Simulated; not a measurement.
# Li2O2Al2Pt, PBE: a self-consistent calculation at fixed positions

Program: an electronic-structure code (development build), plane waves with its own PAW datasets. The cell is a stack of two films. It was generated, and needn't be a real material.

## Input

Lengths are in Å, energies in eV and positions fractional. Keys for the starting density, mixing and convergence are left out.

```yaml
crystal:
  lattice:
    - [3.820507, -0.009624, -0.003677]
    - [-1.918588, 3.302709, -0.027516]
    - [-0.007, -0.06453, 7.402142]
  atoms:
    - { symbol: Li, position: [0.326059, 0.188296, 0.268103] }
    - { symbol: O, position: [0.432587, 0.303777, 0.051604] }
    - { symbol: O, position: [0.709973, 0.912508, 0.202487] }
    - { symbol: Al, position: [0.357244, 0.420424, 0.710466] }
    - { symbol: Al, position: [0.992882, 0.76777, 0.445988] }
    - { symbol: Pt, position: [0.957684, 0.704271, 0.855567] }
    - { symbol: Li, position: [0.614978, 0.05468, 0.560259] }
kpoints:
  mp_grid: { grid: [6, 6, 3], shift: [0.5, 0.5, 0.0] }
magnetization:
  spin_polarized: false
scf:
  occupations: { method: fermi_dirac }
  lower_state_search: "off"
hamiltonian:
  pseudopotentials: { kind: paw }
  xc: pbe
basis:
  ecutwfc: 420
```

## Result

- Free energy: -15136.5022 eV per cell, -2162.3575 eV per atom (its zero depends on the PAW datasets)
- Energy extrapolated to zero smearing: -15136.4447 eV per cell
- Valence electrons: 42
- k-points at the start of the run: 54
- Spin: not polarised

Electrons near each atom are the smooth valence density's integral over a sphere (radii in Å: Li 1.40, O 0.95, Al 1.40, Pt 1.40). The spheres may overlap, only waves up to 11 Å⁻¹ are summed, and the values aren't ionic charges.

| Atom | Electrons |
|---|---|
| Li 1 | 4.16 |
| O 2 | 5.40 |
| O 3 | 5.34 |
| Al 4 | 2.55 |
| Al 5 | 2.04 |
| Pt 6 | 16.91 |
| Li 7 | 3.37 |

Long-wave Fourier components of the smooth valence density, as its integral over the cell times exp(-iG·r), in electrons:

| h k l | d, Å | Re | Im |
|---|---|---|---|
| 0 0 1 | 7.401 | 11.8 | 5.40 |
| 0 0 2 | 3.701 | -4.05 | 5.61 |
| 1 -1 0 | 3.313 | 4.55 | -11.8 |
| 1 0 0 | 3.299 | 3.66 | 4.67 |
| 0 1 0 | 3.297 | 1.19 | 7.01 |
| 1 -1 1 | 3.032 | 14.1 | -12.3 |
| 0 1 -1 | 3.032 | 4.74 | 9.62 |
| 1 0 -1 | 3.025 | 3.88 | -10.1 |
| 1 -1 -1 | 3.016 | -5.34 | -4.55 |
| 1 0 1 | 3.001 | 2.78 | 11.0 |
| 0 1 1 | 2.993 | -12.3 | -2.67 |
| 0 1 -2 | 2.484 | 6.98 | -1.18 |
| 1 -1 2 | 2.477 | 8.48 | -2.43 |
| 1 0 -2 | 2.475 | -4.00 | -14.2 |

This state isn't known to be the ground state.
